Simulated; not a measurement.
# Tl3Mg3Y3, a composed functional: a self-consistent calculation at fixed positions

Program: an electronic-structure code (development build), plane waves with its own PAW datasets. The cell is a crystal's, with a point defect. It was generated, and needn't be a real material.

## Input

Lengths are in Å, energies in eV and positions fractional. Keys for the starting density, mixing and convergence are left out.

```yaml
crystal:
  lattice:
    - [3.71839, 6.463002, -0.115689]
    - [-3.792683, 6.505895, -0.033267]
    - [-0.050502, -0.052694, 4.506574]
  atoms:
    - { symbol: Tl, position: [0.359599, 0.341534, 0.512817] }
    - { symbol: Mg, position: [0.658072, 0.709058, 0.466688] }
    - { symbol: "Y", position: [0.558627, 0.417177, 0.030756] }
    - { symbol: "Y", position: [0.460038, 0.020153, 0.006569] }
    - { symbol: "Y", position: [0.985887, 0.571232, 0.023639] }
    - { symbol: Tl, position: [0.001162, 0.009169, 0.974591] }
    - { symbol: Mg, position: [0.20421, 0.746328, 0.525281] }
    - { symbol: Tl, position: [0.714726, 0.032579, 0.463119] }
    - { symbol: Mg, position: [0.995626, 0.243421, 0.540427] }
kpoints:
  mp_grid: { grid: [3, 3, 4], shift: [0.5, 0.0, 0.0] }
magnetization:
  spin_polarized: false
scf:
  occupations: { method: fermi_dirac, width: 0.0196 }
  lower_state_search: "off"
hamiltonian:
  pseudopotentials: { kind: paw }
  xc: { exchange: r2scan, correlation: pbesol }
basis:
  ecutwfc: 500
```

## Result

- Free energy: -51803.2448 eV per cell, -5755.9161 eV per atom (its zero depends on the PAW datasets)
- Energy extrapolated to zero smearing: -51803.2426 eV per cell
- Valence electrons: 102
- k-points at the start of the run: 19
- Spin: not polarised

Electrons near each atom are the smooth valence density's integral over a sphere (radii in Å: Tl 1.40, Mg 1.40, Y 1.40). The spheres may overlap, only waves up to 11 Å⁻¹ are summed, and the values aren't ionic charges.

| Atom | Electrons |
|---|---|
| Tl 1 | 11.77 |
| Mg 2 | 9.11 |
| Y 3 | 8.87 |
| Y 4 | 8.92 |
| Y 5 | 8.79 |
| Tl 6 | 11.52 |
| Mg 7 | 8.99 |
| Tl 8 | 11.69 |
| Mg 9 | 8.95 |

Long-wave Fourier components of the smooth valence density, as the integral over the cell of the density times exp(-iG·r), in electrons:

| h k l | d, Å | Re | Im |
|---|---|---|---|
| 0 1 0 | 6.532 | 6.78 | -5.23 |
| 1 1 0 | 6.483 | 2.14 | 11.5 |
| 1 0 0 | 6.465 | 0.00 | 3.16 |
| 0 0 1 | 4.505 | -11.5 | -1.15 |
| 1 2 0 | 3.765 | 8.08 | -0.81 |
| 1 -1 0 | 3.755 | 6.11 | 4.67 |
| 1 0 -1 | 3.751 | -1.22 | -4.56 |
| 1 1 -1 | 3.740 | 0.03 | -7.19 |
| 2 1 0 | 3.727 | 14.7 | -15.7 |
| 0 1 1 | 3.722 | 4.23 | 0.80 |
| 0 1 -1 | 3.695 | -0.44 | -1.65 |
| 1 1 1 | 3.659 | 4.48 | 0.01 |
| 1 0 1 | 3.644 | 9.45 | 5.46 |
| 0 2 0 | 3.266 | 2.20 | -2.37 |

This state isn't known to be the ground state.
